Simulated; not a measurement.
# Pd12Sr4, a composed functional: a self-consistent calculation at fixed positions

Program: an electronic-structure code (development build), plane waves with its own PAW datasets. The cell is a known structure type with other elements put in, at an estimated volume. It was generated, and needn't be a real material.

## Input

Lengths are in Å, energies in eV and positions fractional. Keys for the starting density, mixing and convergence are left out.

```yaml
crystal:
  lattice:
    - [6.489425, 0.0, 0.0]
    - [0.0, 8.091403, 0.0]
    - [0.0, 0.0, 5.614532]
  atoms:
    - { symbol: Pd, position: [0.0264, 0.25, 0.87] }
    - { symbol: Pd, position: [0.4736, 0.75, 0.37] }
    - { symbol: Pd, position: [0.5264, 0.25, 0.63] }
    - { symbol: Pd, position: [0.9736, 0.75, 0.13] }
    - { symbol: Sr, position: [0.8834, 0.25, 0.455] }
    - { symbol: Sr, position: [0.6166, 0.75, 0.955] }
    - { symbol: Sr, position: [0.3834, 0.25, 0.045] }
    - { symbol: Sr, position: [0.1166, 0.75, 0.545] }
    - { symbol: Pd, position: [0.1763, 0.0636, 0.3373] }
    - { symbol: Pd, position: [0.3237, 0.9364, 0.8373] }
    - { symbol: Pd, position: [0.6763, 0.4364, 0.1627] }
    - { symbol: Pd, position: [0.8237, 0.5636, 0.6627] }
    - { symbol: Pd, position: [0.8237, 0.9364, 0.6627] }
    - { symbol: Pd, position: [0.6763, 0.0636, 0.1627] }
    - { symbol: Pd, position: [0.3237, 0.5636, 0.8373] }
    - { symbol: Pd, position: [0.1763, 0.4364, 0.3373] }
kpoints:
  mp_grid: { grid: [3, 3, 3], shift: [0.5, 0.5, 0.5] }
magnetization:
  spin_polarized: false
scf:
  occupations: { method: fermi_dirac, width: 0.0412 }
  lower_state_search: "off"
hamiltonian:
  pseudopotentials: { kind: paw }
  xc:
    exchange: { pbe: { weight: 1.0, kappa: 0.954, mu: 0.2201 } }
    correlation: pbe
basis:
  ecutwfc: 420
```

## Result

- Free energy: -97887.0186 eV per cell, -6117.9387 eV per atom (its zero depends on the PAW datasets)
- Energy extrapolated to zero smearing: -97887.0117 eV per cell
- Valence electrons: 256
- k-points at the start of the run: 8
- Spin: not polarised

Electrons near each atom are the smooth valence density's integral over a sphere (radii in Å: Pd 1.40, Sr 1.40). The spheres may overlap, only waves up to 11 Å⁻¹ are summed, and the values aren't ionic charges.

| Atom | Electrons |
|---|---|
| Pd 1 | 17.23 |
| Pd 2 | 17.23 |
| Pd 3 | 17.23 |
| Pd 4 | 17.23 |
| Sr 5 | 8.80 |
| Sr 6 | 8.80 |
| Sr 7 | 8.80 |
| Sr 8 | 8.80 |
| Pd 9 | 17.28 |
| Pd 10 | 17.28 |
| Pd 11 | 17.28 |
| Pd 12 | 17.28 |
| Pd 13 | 17.28 |
| Pd 14 | 17.28 |
| Pd 15 | 17.28 |
| Pd 16 | 17.28 |

Long-wave Fourier components of the smooth valence density, as its integral over the cell times exp(-iG·r), in electrons:

| h k l | d, Å | Re | Im |
|---|---|---|---|
| 0 1 1 | 4.613 | -3.86 | 0.00 |
| 0 1 -1 | 4.613 | 3.86 | 0.00 |
| 1 0 1 | 4.246 | -6.54 | 0.00 |
| 1 0 -1 | 4.246 | -6.54 | 0.00 |
| 0 2 0 | 4.046 | -2.94 | 0.00 |
| 1 1 1 | 3.760 | -1.60 | 0.00 |
| 1 1 -1 | 3.760 | -1.60 | 0.00 |
| 1 -1 1 | 3.760 | 1.60 | 0.00 |
| 1 -1 -1 | 3.760 | 1.60 | 0.00 |
| 2 0 0 | 3.245 | -10.4 | 0.00 |
| 2 1 0 | 3.012 | -26.0 | 0.00 |
| 2 -1 0 | 3.012 | 26.0 | 0.00 |
| 1 2 1 | 2.929 | -32.9 | 0.00 |
| 1 2 -1 | 2.929 | -32.9 | 0.00 |

This state isn't known to be the ground state.
